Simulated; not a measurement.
# Fe3NiNa4O8, a composed functional: a self-consistent calculation at fixed positions

Program: an electronic-structure code (development build), plane waves with its own PAW datasets. The cell is a crystal's, with a point defect. It was generated, and needn't be a real material.

## Input

Lengths are in Å, energies in eV and positions fractional. Keys for the starting density, mixing and convergence are left out.

```yaml
crystal:
  lattice:
    - [5.530353, -0.022318, -0.155647]
    - [-0.028079, 7.219658, 0.029948]
    - [-0.147552, 0.022566, 5.423541]
  atoms:
    - { symbol: Fe, position: [0.048428, 0.123118, 0.984763] }
    - { symbol: Fe, position: [0.968405, 0.85389, 0.514723] }
    - { symbol: Ni, position: [0.410468, 0.626666, 0.489127] }
    - { symbol: Fe, position: [0.556256, 0.359181, 0.960893] }
    - { symbol: Na, position: [0.430604, 0.132157, 0.485823] }
    - { symbol: Na, position: [0.551331, 0.856607, 0.972128] }
    - { symbol: Na, position: [0.101956, 0.679168, 0.004717] }
    - { symbol: Na, position: [0.929898, 0.369437, 0.512901] }
    - { symbol: O, position: [0.045704, 0.092002, 0.315389] }
    - { symbol: O, position: [0.975525, 0.90373, 0.858264] }
    - { symbol: O, position: [0.451194, 0.595789, 0.861364] }
    - { symbol: O, position: [0.529865, 0.415886, 0.342081] }
    - { symbol: O, position: [0.372693, 0.171701, 0.9601] }
    - { symbol: O, position: [0.615438, 0.824192, 0.423843] }
    - { symbol: O, position: [0.108862, 0.677272, 0.392867] }
    - { symbol: O, position: [0.869207, 0.358124, 0.928123] }
kpoints:
  mp_grid: { grid: [3, 3, 4], shift: [0.5, 0.0, 0.5] }
magnetization:
  spin_polarized: false
scf:
  occupations: { method: cold, width: 0.2814 }
  lower_state_search: "off"
hamiltonian:
  pseudopotentials: { kind: paw }
  xc:
    exchange: { pbe: { weight: 1.0, kappa: 1.22, mu: 0.194 } }
    correlation: pbesol
basis:
  ecutwfc: 420
```

## Result

- Free energy: -29757.5455 eV per cell, -1859.8466 eV per atom (its zero depends on the PAW datasets)
- Energy extrapolated to zero smearing: -29757.5374 eV per cell
- Valence electrons: 150
- k-points at the start of the run: 18
- Spin: not polarised

Electrons near each atom are the smooth valence density's integral over a sphere (radii in Å: Fe 1.40, Ni 1.38, Na 1.40, O 0.95). The spheres may overlap, only waves up to 11 Å⁻¹ are summed, and the values aren't ionic charges.

| Atom | Electrons |
|---|---|
| Fe 1 | 16.80 |
| Fe 2 | 16.61 |
| Ni 3 | 18.46 |
| Fe 4 | 16.98 |
| Na 5 | 8.37 |
| Na 6 | 8.45 |
| Na 7 | 8.84 |
| Na 8 | 8.34 |
| O 9 | 5.61 |
| O 10 | 5.73 |
| O 11 | 5.63 |
| O 12 | 5.56 |
| O 13 | 5.74 |
| O 14 | 5.57 |
| O 15 | 5.81 |
| O 16 | 5.65 |

Long-wave Fourier components of the smooth valence density, as its integral over the cell times exp(-iG·r), in electrons:

| h k l | d, Å | Re | Im |
|---|---|---|---|
| 0 1 0 | 7.219 | -1.16 | 5.13 |
| 1 0 0 | 5.524 | -0.81 | -8.47 |
| 0 0 1 | 5.417 | 0.30 | 2.50 |
| 1 -1 0 | 4.403 | 21.1 | -2.88 |
| 1 1 0 | 4.371 | 33.9 | 1.56 |
| 0 1 1 | 4.350 | 5.92 | -26.9 |
| 0 1 -1 | 4.316 | 4.45 | -26.3 |
| 1 0 -1 | 3.979 | 4.20 | 2.76 |
| 1 0 1 | 3.765 | -2.99 | 2.50 |
| 0 2 0 | 3.610 | -14.8 | -0.82 |
| 1 -1 -1 | 3.502 | 1.69 | -9.53 |
| 1 1 -1 | 3.468 | 1.33 | -10.6 |
| 1 1 1 | 3.339 | 1.82 | -6.21 |
| 1 -1 1 | 3.338 | 3.80 | -7.73 |

This state isn't known to be the ground state.
